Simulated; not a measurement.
# H7Li2B2, r2SCAN: a self-consistent calculation at fixed positions

Program: an electronic-structure code (development build), plane waves with its own PAW datasets. The cell is a crystal's, with a point defect. It was generated, and needn't be a real material.

## Input

Lengths are in Å, energies in eV and positions fractional. Keys for the starting density, mixing and convergence are left out.

```yaml
crystal:
  lattice:
    - [-6.693611, -0.111386, 0.073407]
    - [-0.075944, -2.61588, 2.650566]
    - [0.015712, 2.514343, 2.548739]
  atoms:
    - { symbol: H, position: [0.744814, 0.210356, 0.78712] }
    - { symbol: H, position: [0.272618, 0.704678, 0.192107] }
    - { symbol: Li, position: [0.985926, 0.974001, 0.963855] }
    - { symbol: Li, position: [0.482062, 0.02371, 0.002466] }
    - { symbol: B, position: [0.74872, 0.047295, 0.544763] }
    - { symbol: B, position: [0.248875, 0.46362, 0.984736] }
    - { symbol: H, position: [0.899327, 0.820454, 0.46111] }
    - { symbol: H, position: [0.588778, 0.805603, 0.47643] }
    - { symbol: H, position: [0.401278, 0.466127, 0.813616] }
    - { symbol: H, position: [0.745829, 0.235847, 0.277863] }
    - { symbol: H, position: [0.240691, 0.30147, 0.235001] }
kpoints:
  mp_grid: { grid: [3, 5, 5], shift: [0.0, 0.0, 0.5] }
magnetization:
  spin_polarized: false
scf:
  occupations: { method: fermi_dirac }
  lower_state_search: "off"
hamiltonian:
  pseudopotentials: { kind: paw }
  xc: r2scan
basis:
  ecutwfc: 500
```

## Result

- Free energy: -834.7534 eV per cell, -75.8867 eV per atom (its zero depends on the PAW datasets)
- Energy extrapolated to zero smearing: -834.7133 eV per cell
- Valence electrons: 19
- k-points at the start of the run: 38
- Spin: not polarised

Electrons near each atom are the smooth valence density's integral over a sphere (radii in Å: H 0.66, Li 1.40, B 1.15). The spheres may overlap, only waves up to 11 Å⁻¹ are summed, and the values aren't ionic charges.

| Atom | Electrons |
|---|---|
| H 1 | 0.92 |
| H 2 | 0.80 |
| Li 3 | 2.75 |
| Li 4 | 2.85 |
| B 5 | 3.56 |
| B 6 | 3.47 |
| H 7 | 0.72 |
| H 8 | 0.66 |
| H 9 | 0.81 |
| H 10 | 0.82 |
| H 11 | 0.88 |

Long-wave Fourier components of the smooth valence density, as its integral over the cell times exp(-iG·r), in electrons:

| h k l | d, Å | Re | Im |
|---|---|---|---|
| 1 0 0 | 6.689 | -0.93 | 0.43 |
| 0 1 0 | 3.721 | 3.69 | -1.25 |
| 0 0 1 | 3.580 | 3.19 | -0.04 |
| 2 0 0 | 3.345 | -1.78 | 1.55 |
| 1 1 0 | 3.309 | 1.31 | 5.20 |
| 1 -1 0 | 3.198 | -0.06 | 3.82 |
| 1 0 -1 | 3.168 | 0.92 | -4.37 |
| 1 0 1 | 3.145 | -1.49 | -4.52 |
| 0 1 1 | 2.598 | 0.82 | -0.58 |
| 0 1 -1 | 2.562 | 0.29 | -1.33 |
| 2 1 0 | 2.539 | 3.25 | 2.28 |
| 2 0 -1 | 2.455 | 3.04 | -0.33 |
| 2 -1 0 | 2.440 | 3.46 | -2.02 |
| 1 1 1 | 2.439 | -0.28 | 1.46 |

This state isn't known to be the ground state.
